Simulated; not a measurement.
# Ni4, r2SCAN with spin-orbit coupling: a self-consistent calculation at fixed positions

Program: an electronic-structure code (development build), plane waves with its own PAW datasets. The cell is strained, with displaced atoms. It was generated, and needn't be a real material.

## Input

Lengths are in Å, energies in eV and positions fractional. Keys for the starting density, mixing and convergence are left out.

```yaml
crystal:
  lattice:
    - [-1.765017, 0.034461, 1.810507]
    - [1.825584, -3.546764, 1.802152]
    - [1.790465, 3.580567, 1.904877]
  atoms:
    - { symbol: Ni, position: [0.104266, 0.973808, 0.038539], spin: 2, spin_axis: [0.40386, 0.80764, 0.42967] }
    - { symbol: Ni, position: [0.908998, 0.529194, 0.547815], spin: -2, spin_axis: [0.40386, 0.80764, 0.42967] }
    - { symbol: Ni, position: [0.491819, 0.01298, 0.500719], spin: 2, spin_axis: [0.40386, 0.80764, 0.42967] }
    - { symbol: Ni, position: [0.497005, 0.526707, 0.988676], spin: -2, spin_axis: [0.40386, 0.80764, 0.42967] }
kpoints:
  mp_grid: { grid: [7, 4, 4], shift: [0.5, 0.0, 0.0] }
magnetization:
  noncollinear: true
  spin_orbit: true
scf:
  occupations: { method: fermi_dirac }
hamiltonian:
  pseudopotentials: { kind: paw_fr }
  xc: r2scan
basis:
  ecutwfc: 500
```

## Result

- Free energy: -23374.0027 eV per cell, -5843.5007 eV per atom (its zero depends on the PAW datasets)
- Energy extrapolated to zero smearing: -23373.9161 eV per cell
- Valence electrons: 72
- k-points at the start of the run: 112
- Spin: spinor wavefunctions
- Total spin moment of the cell: about (-1.2, -2.3, -1.2) μB

Electrons near each atom are the smooth valence density's integral over a sphere (radii in Å: Ni 1.38). The spheres may overlap, only waves up to 11 Å⁻¹ are summed, and the values aren't ionic charges. The spin moments are the program's own, under a smooth weight round each atom that overlaps its neighbours', so an atom can show some of a neighbour's spin and they needn't add up to the total.

| Atom | Electrons | Spin moment (x, y, z), μB |
|---|---|---|
| Ni 1 | 17.93 | -0.31, -0.62, -0.33 |
| Ni 2 | 17.85 | -0.30, -0.59, -0.32 |
| Ni 3 | 17.83 | -0.30, -0.60, -0.32 |
| Ni 4 | 17.98 | -0.31, -0.61, -0.33 |

Long-wave Fourier components of the smooth valence density, as its integral over the cell times exp(-iG·r), in electrons:

| h k l | d, Å | Re | Im |
|---|---|---|---|
| 0 0 1 | 4.213 | 0.20 | 2.04 |
| 0 1 0 | 4.163 | 0.22 | 6.67 |
| 0 1 -1 | 3.562 | -0.84 | 12.1 |
| 0 1 1 | 2.588 | -1.39 | -4.54 |
| 1 0 0 | 2.527 | -4.52 | -1.71 |
| 1 0 1 | 2.203 | -3.81 | -12.3 |
| 0 1 -2 | 2.169 | -0.81 | 4.84 |
| 1 1 0 | 2.164 | -0.59 | -10.8 |
| 1 -1 0 | 2.156 | -0.61 | -15.2 |
| 0 2 -1 | 2.148 | -2.54 | 4.08 |
| 1 0 -1 | 2.133 | 3.02 | -11.7 |
| 0 0 2 | 2.107 | 40.3 | -9.78 |
| 1 -1 1 | 2.088 | 36.2 | -0.54 |
| 0 2 0 | 2.081 | 41.1 | -5.69 |

This state isn't known to be the ground state.
